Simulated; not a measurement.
# O4In2Ga2, r2SCAN: a self-consistent calculation at fixed positions

Program: an electronic-structure code (development build), plane waves with its own PAW datasets. The cell is a known structure type with other elements put in, then strained and with its atoms displaced. It was generated, and needn't be a real material.

## Input

Lengths are in Å, energies in eV and positions fractional. Keys for the starting density, mixing and convergence are left out.

```yaml
crystal:
  lattice:
    - [3.179339, -0.022019, -0.007083]
    - [-1.608739, 2.726046, 0.020511]
    - [-0.028908, 0.079975, 12.668707]
  atoms:
    - { symbol: O, position: [0.319819, 0.6539, 0.080396] }
    - { symbol: O, position: [0.648488, 0.355049, 0.578738] }
    - { symbol: O, position: [0.368686, 0.676458, 0.427223] }
    - { symbol: O, position: [0.642482, 0.326218, 0.915248] }
    - { symbol: In, position: [0.315923, 0.667707, 0.241447] }
    - { symbol: In, position: [0.681868, 0.333434, 0.748794] }
    - { symbol: Ga, position: [0.998364, 0.027672, 0.001079] }
    - { symbol: Ga, position: [0.048219, 0.010241, 0.505679] }
kpoints:
  mp_grid: { grid: [7, 7, 2], shift: [0.5, 0.5, 0.0] }
magnetization:
  spin_polarized: false
scf:
  occupations: { method: gaussian, width: 0.0242 }
  lower_state_search: "off"
hamiltonian:
  pseudopotentials: { kind: paw }
  xc: r2scan
basis:
  ecutwfc: 500
```

## Result

- Free energy: -21079.9323 eV per cell, -2634.9915 eV per atom (its zero depends on the PAW datasets)
- Energy extrapolated to zero smearing: -21079.9321 eV per cell
- Valence electrons: 76
- k-points at the start of the run: 50
- Spin: not polarised

Electrons near each atom are the smooth valence density's integral over a sphere (radii in Å: O 0.95, In 1.40, Ga 1.40). The spheres may overlap, only waves up to 11 Å⁻¹ are summed, and the values aren't ionic charges.

| Atom | Electrons |
|---|---|
| O 1 | 5.76 |
| O 2 | 5.76 |
| O 3 | 5.70 |
| O 4 | 5.71 |
| In 5 | 11.49 |
| In 6 | 11.52 |
| Ga 7 | 12.27 |
| Ga 8 | 12.56 |

Long-wave Fourier components of the smooth valence density, as its integral over the cell times exp(-iG·r), in electrons:

| h k l | d, Å | Re | Im |
|---|---|---|---|
| 0 0 1 | 12.668 | 0.30 | 0.72 |
| 0 0 2 | 6.334 | 13.2 | -2.38 |
| 0 0 3 | 4.223 | -2.60 | 0.85 |
| 0 0 4 | 3.167 | 26.6 | 0.40 |
| 1 -1 0 | 2.760 | 2.07 | -0.88 |
| 1 0 0 | 2.727 | 1.23 | -2.73 |
| 0 1 0 | 2.715 | 1.28 | -1.82 |
| 1 -1 -1 | 2.703 | -19.4 | 3.18 |
| 1 -1 1 | 2.691 | 17.2 | 4.42 |
| 1 0 1 | 2.667 | -17.3 | 1.25 |
| 1 0 -1 | 2.664 | 19.7 | 1.76 |
| 0 1 1 | 2.661 | 18.2 | -1.19 |
| 0 1 -1 | 2.648 | -18.3 | -1.14 |
| 1 -1 -2 | 2.540 | 19.9 | 0.05 |

This state isn't known to be the ground state.
